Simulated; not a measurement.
# TbCu2Si2, PBE with spin-orbit coupling: a self-consistent calculation at fixed positions

Program: an electronic-structure code (development build), plane waves with its own PAW datasets. The cell is a known structure type with other elements put in, at an estimated volume. It was generated, and needn't be a real material.

## Input

Lengths are in Å, energies in eV and positions fractional. Keys for the starting density, mixing and convergence are left out.

```yaml
crystal:
  lattice:
    - [0.0, 3.983355, 0.0]
    - [3.983355, 0.0, 0.0]
    - [1.991677, 1.991677, -4.917417]
  atoms:
    - { symbol: Tb, position: [0.0, 0.0, 0.0], spin: 6, spin_axis: [0.0, 1.0, 0.0] }
    - { symbol: Cu, position: [0.75, 0.25, 0.5], spin: 1, spin_axis: [0.0, 1.0, 0.0] }
    - { symbol: Cu, position: [0.25, 0.75, 0.5], spin: 1, spin_axis: [0.0, 1.0, 0.0] }
    - { symbol: Si, position: [0.38, 0.38, 0.24] }
    - { symbol: Si, position: [0.62, 0.62, 0.76] }
kpoints:
  mp_grid: { grid: [5, 5, 4], shift: [0.0, 0.0, 0.0] }
magnetization:
  noncollinear: true
  spin_orbit: true
scf:
  occupations: { method: fermi_dirac, width: 0.073 }
hamiltonian:
  pseudopotentials: { kind: paw_fr }
  xc: pbe
basis:
  ecutwfc: 420
```

## Result

- Free energy: -24480.4525 eV per cell, -4896.0905 eV per atom (its zero depends on the PAW datasets)
- Energy extrapolated to zero smearing: -24480.3858 eV per cell
- Valence electrons: 65
- k-points at the start of the run: 51
- Spin: spinor wavefunctions
- Total spin moment of the cell: about (3.0, 3.0, 4.0) μB

Electrons near each atom are the smooth valence density's integral over a sphere (radii in Å: Tb 1.40, Cu 1.40, Si 1.40). The spheres may overlap, only waves up to 11 Å⁻¹ are summed, and the values aren't ionic charges. The spin moments are the program's own, under a smooth weight round each atom that overlaps its neighbours', so an atom can show some of a neighbour's spin and they needn't add up to the total.

| Atom | Electrons | Spin moment (x, y, z), μB |
|---|---|---|
| Tb 1 | 16.78 | 2.91, 2.83, 3.85 |
| Cu 2 | 18.86 | 0.00, 0.00, 0.00 |
| Cu 3 | 18.86 | 0.00, 0.00, 0.00 |
| Si 4 | 3.66 | -0.01, -0.01, -0.01 |
| Si 5 | 3.66 | -0.01, -0.01, -0.01 |

Long-wave Fourier components of the smooth valence density, as its integral over the cell times exp(-iG·r), in electrons:

| h k l | d, Å | Re | Im |
|---|---|---|---|
| 0 0 1 | 4.917 | -18.4 | 0.00 |
| 0 1 0 | 3.692 | 10.7 | 0.00 |
| 1 0 0 | 3.692 | 10.7 | 0.00 |
| 0 1 1 | 3.692 | 10.7 | 0.00 |
| 1 0 1 | 3.692 | 10.7 | 0.00 |
| 1 1 1 | 2.817 | -15.6 | 0.00 |
| 1 -1 0 | 2.817 | -15.6 | 0.00 |
| 0 1 2 | 2.531 | 10.6 | 0.00 |
| 1 0 2 | 2.531 | 10.6 | 0.00 |
| 0 1 -1 | 2.531 | 10.6 | 0.00 |
| 1 0 -1 | 2.531 | 10.6 | 0.00 |
| 0 0 2 | 2.459 | 34.8 | 0.00 |
| 1 1 2 | 2.444 | 35.7 | 0.00 |
| 1 1 0 | 2.444 | 35.7 | 0.00 |

This state isn't known to be the ground state. An open f shell has many self-consistent states, and a run often ends in a higher one.
